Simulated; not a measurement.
# YC3H9, r2SCAN: a self-consistent calculation at fixed positions

Program: an electronic-structure code (development build), plane waves with its own PAW datasets. The system is an isolated atom, molecule or cluster in a periodic box.

## Input

Lengths are in Å, energies in eV and positions fractional. Keys for the starting density, mixing and convergence are left out.

```yaml
crystal:
  lattice:
    - [15.919907, 0.0, 0.0]
    - [0.0, 15.919907, 0.0]
    - [0.0, 0.0, 15.919907]
  atoms:
    - { symbol: "Y", position: [0.5, 0.5, 0.5] }
    - { symbol: C, position: [0.663215988, 0.5, 0.5] }
    - { symbol: H, position: [0.68581034, 0.5, 0.564632236] }
    - { symbol: H, position: [0.68581034, 0.444026842, 0.467683882] }
    - { symbol: H, position: [0.68581034, 0.555973158, 0.467683882] }
    - { symbol: C, position: [0.418392006, 0.641349192, 0.5] }
    - { symbol: H, position: [0.40709483, 0.660916475, 0.564632236] }
    - { symbol: H, position: [0.455569007, 0.688903054, 0.467683882] }
    - { symbol: H, position: [0.358620653, 0.632929896, 0.467683882] }
    - { symbol: C, position: [0.418392006, 0.358650808, 0.5] }
    - { symbol: H, position: [0.40709483, 0.339083525, 0.564632236] }
    - { symbol: H, position: [0.358620653, 0.367070104, 0.467683882] }
    - { symbol: H, position: [0.455569007, 0.311096946, 0.467683882] }
kpoints:
  mp_grid: { grid: [1, 1, 1], shift: [0.0, 0.0, 0.0] }
magnetization:
  spin_polarized: false
scf:
  occupations: { method: fermi_dirac }
  lower_state_search: "off"
hamiltonian:
  pseudopotentials: { kind: paw }
  xc: r2scan
basis:
  ecutwfc: 500
```

## Result

- Free energy: -4758.0133 eV per cell, -366.0010 eV per atom (its zero depends on the PAW datasets)
- Energy extrapolated to zero smearing: -4758.0133 eV per cell
- Valence electrons: 32
- k-points at the start of the run: 1
- Spin: not polarised

Electrons near each atom are the smooth valence density's integral over a sphere (radii in Å: Y 1.40, C 1.06, H 0.66). The spheres may overlap, only waves up to 11 Å⁻¹ are summed, and the values aren't ionic charges.

| Atom | Electrons |
|---|---|
| Y 1 | 8.66 |
| C 2 | 4.36 |
| H 3 | 0.87 |
| H 4 | 0.87 |
| H 5 | 0.87 |
| C 6 | 4.36 |
| H 7 | 0.87 |
| H 8 | 0.87 |
| H 9 | 0.87 |
| C 10 | 4.36 |
| H 11 | 0.87 |
| H 12 | 0.87 |
| H 13 | 0.87 |

Long-wave Fourier components of the smooth valence density, as its integral over the cell times exp(-iG·r), in electrons:

| h k l | d, Å | Re | Im |
|---|---|---|---|
| 0 0 1 | 15.920 | -31.0 | -0.02 |
| 0 1 0 | 15.920 | -25.3 | 0.00 |
| 1 0 0 | 15.920 | -25.3 | -0.97 |
| 0 1 1 | 11.257 | 24.5 | -0.01 |
| 0 1 -1 | 11.257 | 24.5 | 0.01 |
| 1 0 1 | 11.257 | 24.6 | 0.93 |
| 1 0 -1 | 11.257 | 24.5 | 0.95 |
| 1 1 0 | 11.257 | 19.7 | -1.77 |
| 1 -1 0 | 11.257 | 19.7 | -1.77 |
| 1 1 1 | 9.191 | -19.1 | 1.74 |
| 1 1 -1 | 9.191 | -19.2 | 1.67 |
| 1 -1 1 | 9.191 | -19.1 | 1.74 |
| 1 -1 -1 | 9.191 | -19.2 | 1.67 |
| 0 0 2 | 7.960 | 28.3 | 0.16 |

This state isn't known to be the ground state.
